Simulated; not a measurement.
# K2Os4Se8Ta2, a composed functional: a self-consistent calculation at fixed positions

Program: an electronic-structure code (development build), plane waves with its own PAW datasets. The cell is a known structure type with other elements put in, at an estimated volume. It was generated, and needn't be a real material.

## Input

Lengths are in Å, energies in eV and positions fractional. Keys for the starting density, mixing and convergence are left out.

```yaml
crystal:
  lattice:
    - [-7.729358, 0.0, 0.0]
    - [0.0, 0.0, 5.709758]
    - [0.0, 9.497265, 2.854879]
  atoms:
    - { symbol: K, position: [0.75, 0.4399, 0.635] }
    - { symbol: K, position: [0.25, 0.0749, 0.365] }
    - { symbol: Os, position: [0.0, 0.5208, 0.0] }
    - { symbol: Os, position: [0.5, 0.5208, 0.0] }
    - { symbol: Se, position: [0.75, 0.0394, 0.4266] }
    - { symbol: Se, position: [0.25, 0.466, 0.5734] }
    - { symbol: Ta, position: [0.75, 0.3901, 0.221] }
    - { symbol: Ta, position: [0.25, 0.6111, 0.779] }
    - { symbol: Se, position: [0.9928, 0.8562, 0.781] }
    - { symbol: Se, position: [0.0072, 0.6372, 0.219] }
    - { symbol: Se, position: [0.5072, 0.8562, 0.781] }
    - { symbol: Se, position: [0.4928, 0.6372, 0.219] }
    - { symbol: Os, position: [0.75, 0.893, 0.2162] }
    - { symbol: Os, position: [0.25, 0.1092, 0.7838] }
    - { symbol: Se, position: [0.75, 0.2499, 0.0074] }
    - { symbol: Se, position: [0.25, 0.2573, 0.9926] }
kpoints:
  mp_grid: { grid: [3, 4, 2], shift: [0.5, 0.0, 0.0] }
magnetization:
  spin_polarized: false
scf:
  occupations: { method: cold, width: 0.0619 }
  lower_state_search: "off"
hamiltonian:
  pseudopotentials: { kind: paw }
  xc: { exchange: r2scan, correlation: pbesol }
basis:
  ecutwfc: 500
```

## Result

- Free energy: -112523.8705 eV per cell, -7032.7419 eV per atom (its zero depends on the PAW datasets)
- Energy extrapolated to zero smearing: -112523.8704 eV per cell
- Valence electrons: 236
- k-points at the start of the run: 12
- Spin: not polarised

Electrons near each atom are the smooth valence density's integral over a sphere (radii in Å: K 1.40, Os 1.40, Se 1.40, Ta 1.40). The spheres may overlap, only waves up to 11 Å⁻¹ are summed, and the values aren't ionic charges.

| Atom | Electrons |
|---|---|
| K 1 | 7.81 |
| K 2 | 7.81 |
| Os 3 | 14.96 |
| Os 4 | 14.96 |
| Se 5 | 15.23 |
| Se 6 | 15.23 |
| Ta 7 | 11.55 |
| Ta 8 | 11.55 |
| Se 9 | 15.33 |
| Se 10 | 15.33 |
| Se 11 | 15.33 |
| Se 12 | 15.33 |
| Os 13 | 14.94 |
| Os 14 | 14.94 |
| Se 15 | 15.42 |
| Se 16 | 15.42 |

Long-wave Fourier components of the smooth valence density, as its integral over the cell times exp(-iG·r), in electrons:

| h k l | d, Å | Re | Im |
|---|---|---|---|
| 0 0 1 | 9.497 | 44.8 | 0.00 |
| 1 0 1 | 5.995 | 48.4 | 0.00 |
| 1 0 -1 | 5.995 | -48.4 | 0.00 |
| 0 1 0 | 5.468 | -23.4 | 6.47 |
| 0 1 1 | 5.468 | -23.4 | 6.47 |
| 0 0 2 | 4.749 | -24.1 | 0.00 |
| 1 1 0 | 4.464 | -3.65 | 16.1 |
| 1 1 1 | 4.464 | 3.65 | -16.1 |
| 1 -1 0 | 4.464 | 3.65 | 16.1 |
| 1 -1 -1 | 4.464 | -3.65 | -16.1 |
| 0 1 2 | 4.240 | -24.6 | -18.5 |
| 0 1 -1 | 4.240 | -24.6 | -18.5 |
| 1 0 2 | 4.046 | 9.08 | 0.00 |
| 1 0 -2 | 4.046 | -9.08 | 0.00 |

This state isn't known to be the ground state.
